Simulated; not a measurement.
# Cs3Br6ScCl, r2SCAN: a self-consistent calculation at fixed positions

Program: an electronic-structure code (development build), plane waves with its own PAW datasets. The cell is a crystal's, with a point defect. It was generated, and needn't be a real material.

## Input

Lengths are in Å, energies in eV and positions fractional. Keys for the starting density, mixing and convergence are left out.

```yaml
crystal:
  lattice:
    - [-0.162064, 5.708509, 5.743232]
    - [5.882461, -0.25606, 5.837228]
    - [5.793731, 5.713776, -0.16733]
  atoms:
    - { symbol: Cs, position: [0.233151, 0.250765, 0.257583] }
    - { symbol: Cs, position: [0.757926, 0.742166, 0.761248] }
    - { symbol: Cs, position: [0.511114, 0.463389, 0.529845] }
    - { symbol: Br, position: [0.232574, 0.773846, 0.745044] }
    - { symbol: Br, position: [0.762761, 0.235203, 0.780057] }
    - { symbol: Br, position: [0.793223, 0.258488, 0.222535] }
    - { symbol: Br, position: [0.232778, 0.760383, 0.233074] }
    - { symbol: Br, position: [0.753897, 0.768538, 0.243848] }
    - { symbol: Br, position: [0.21783, 0.277122, 0.760702] }
    - { symbol: Sc, position: [0.976639, 0.015017, 0.008352] }
    - { symbol: Cl, position: [0.979235, 0.018522, 0.663586] }
kpoints:
  mp_grid: { grid: [3, 3, 3], shift: [0.0, 0.5, 0.5] }
magnetization:
  spin_polarized: false
scf:
  occupations: { method: fermi_dirac }
  lower_state_search: "off"
hamiltonian:
  pseudopotentials: { kind: paw }
  xc: r2scan
total_charge: -1
basis:
  ecutwfc: 500
```

## Result

- Free energy: -37046.3878 eV per cell, -3367.8534 eV per atom (its zero depends on the PAW datasets)
- Energy extrapolated to zero smearing: -37046.2751 eV per cell
- Valence electrons: 88
- k-points at the start of the run: 14
- Spin: not polarised

Electrons near each atom are the smooth valence density's integral over a sphere (radii in Å: Cs 1.40, Br 1.40, Sc 1.40, Cl 1.28). The spheres may overlap, only waves up to 11 Å⁻¹ are summed, and the values aren't ionic charges.

| Atom | Electrons |
|---|---|
| Cs 1 | 6.69 |
| Cs 2 | 6.69 |
| Cs 3 | 6.84 |
| Br 4 | 6.34 |
| Br 5 | 6.56 |
| Br 6 | 6.17 |
| Br 7 | 6.13 |
| Br 8 | 6.14 |
| Br 9 | 6.18 |
| Sc 10 | 9.44 |
| Cl 11 | 6.71 |

Long-wave Fourier components of the smooth valence density, as its integral over the cell times exp(-iG·r), in electrons:

| h k l | d, Å | Re | Im |
|---|---|---|---|
| 0 1 0 | 6.955 | 9.42 | -3.16 |
| 0 0 1 | 6.816 | 2.83 | 6.04 |
| 1 0 0 | 6.806 | 14.2 | 2.58 |
| 1 1 1 | 6.560 | -0.11 | 5.33 |
| 0 1 1 | 5.915 | 11.4 | 2.52 |
| 1 1 0 | 5.869 | 19.8 | -0.17 |
| 1 0 1 | 5.831 | 10.4 | 5.46 |
| 1 -1 0 | 4.245 | 18.1 | 3.62 |
| 0 1 -1 | 4.233 | 10.1 | -2.48 |
| 1 0 -1 | 4.195 | 11.7 | -0.21 |
| 1 2 1 | 4.138 | 11.2 | 8.24 |
| 1 1 2 | 4.066 | 11.3 | -6.71 |
| 2 1 1 | 4.046 | 9.65 | 2.88 |
| 1 -1 1 | 3.605 | -0.65 | 6.52 |

This state isn't known to be the ground state.
